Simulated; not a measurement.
# Br10La4, a composed functional: a self-consistent calculation at fixed positions

Program: an electronic-structure code (development build), plane waves with its own PAW datasets. The cell matches entry 1540319 of the Crystallography Open Database, at 0.965 times its volume per atom.

## Input

Lengths are in Å, energies in eV and positions fractional. Keys for the starting density, mixing and convergence are left out.

```yaml
crystal:
  lattice:
    - [7.79730924, 0.0, 0.0]
    - [0.0, 4.19850552, 0.0]
    - [-0.37034477, 0.0, 13.25862728]
  atoms:
    - { symbol: Br, position: [0.3458, 0.25, 0.8857] }
    - { symbol: Br, position: [0.6542, 0.75, 0.1143] }
    - { symbol: Br, position: [0.8537, 0.25, 0.9295] }
    - { symbol: Br, position: [0.1463, 0.75, 0.0705] }
    - { symbol: La, position: [0.9247, 0.25, 0.16441] }
    - { symbol: La, position: [0.0753, 0.75, 0.83559] }
    - { symbol: La, position: [0.4217, 0.25, 0.66277] }
    - { symbol: La, position: [0.5783, 0.75, 0.33723] }
    - { symbol: Br, position: [0.3232, 0.25, 0.2702] }
    - { symbol: Br, position: [0.6768, 0.75, 0.7298] }
    - { symbol: Br, position: [0.0395, 0.25, 0.6738] }
    - { symbol: Br, position: [0.9605, 0.75, 0.3262] }
    - { symbol: Br, position: [0.6872, 0.25, 0.4921] }
    - { symbol: Br, position: [0.3128, 0.75, 0.5079] }
kpoints:
  mp_grid: { grid: [3, 4, 2], shift: [0.5, 0.0, 0.5] }
magnetization:
  spin_polarized: false
scf:
  occupations: { method: fermi_dirac }
  lower_state_search: "off"
hamiltonian:
  pseudopotentials: { kind: paw }
  xc:
    exchange: { pbe: { weight: 1.0, kappa: 0.533, mu: 0.1964 } }
    correlation: lyp
basis:
  ecutwfc: 420
```

## Result

- Free energy: -52540.4750 eV per cell, -3752.8911 eV per atom (its zero depends on the PAW datasets)
- Energy extrapolated to zero smearing: -52540.3482 eV per cell
- Valence electrons: 114
- k-points at the start of the run: 9
- Spin: not polarised

Electrons near each atom are the smooth valence density's integral over a sphere (radii in Å: Br 1.40, La 1.40). The spheres may overlap, only waves up to 11 Å⁻¹ are summed, and the values aren't ionic charges.

| Atom | Electrons |
|---|---|
| Br 1 | 6.12 |
| Br 2 | 6.12 |
| Br 3 | 6.14 |
| Br 4 | 6.14 |
| La 5 | 8.17 |
| La 6 | 8.17 |
| La 7 | 8.18 |
| La 8 | 8.18 |
| Br 9 | 6.12 |
| Br 10 | 6.12 |
| Br 11 | 6.14 |
| Br 12 | 6.14 |
| Br 13 | 6.13 |
| Br 14 | 6.13 |

Long-wave Fourier components of the smooth valence density, as its integral over the cell times exp(-iG·r), in electrons:

| h k l | d, Å | Re | Im |
|---|---|---|---|
| 0 0 1 | 13.259 | 0.74 | 0.00 |
| 1 0 0 | 7.794 | 2.32 | 0.00 |
| 1 0 -1 | 6.803 | 8.41 | 0.00 |
| 1 0 1 | 6.639 | 25.4 | 0.00 |
| 0 0 2 | 6.629 | -13.3 | 0.00 |
| 1 0 -2 | 5.121 | -3.35 | 0.00 |
| 1 0 2 | 4.982 | -1.22 | 0.00 |
| 0 0 3 | 4.420 | 0.49 | 0.00 |
| 0 1 1 | 4.003 | 7.87 | 0.00 |
| 0 1 -1 | 4.003 | -7.87 | 0.00 |
| 2 0 0 | 3.897 | 4.17 | 0.00 |
| 1 0 -3 | 3.891 | -14.1 | 0.00 |
| 1 0 3 | 3.799 | 0.93 | 0.00 |
| 2 0 -1 | 3.768 | -2.02 | 0.00 |

This state isn't known to be the ground state.
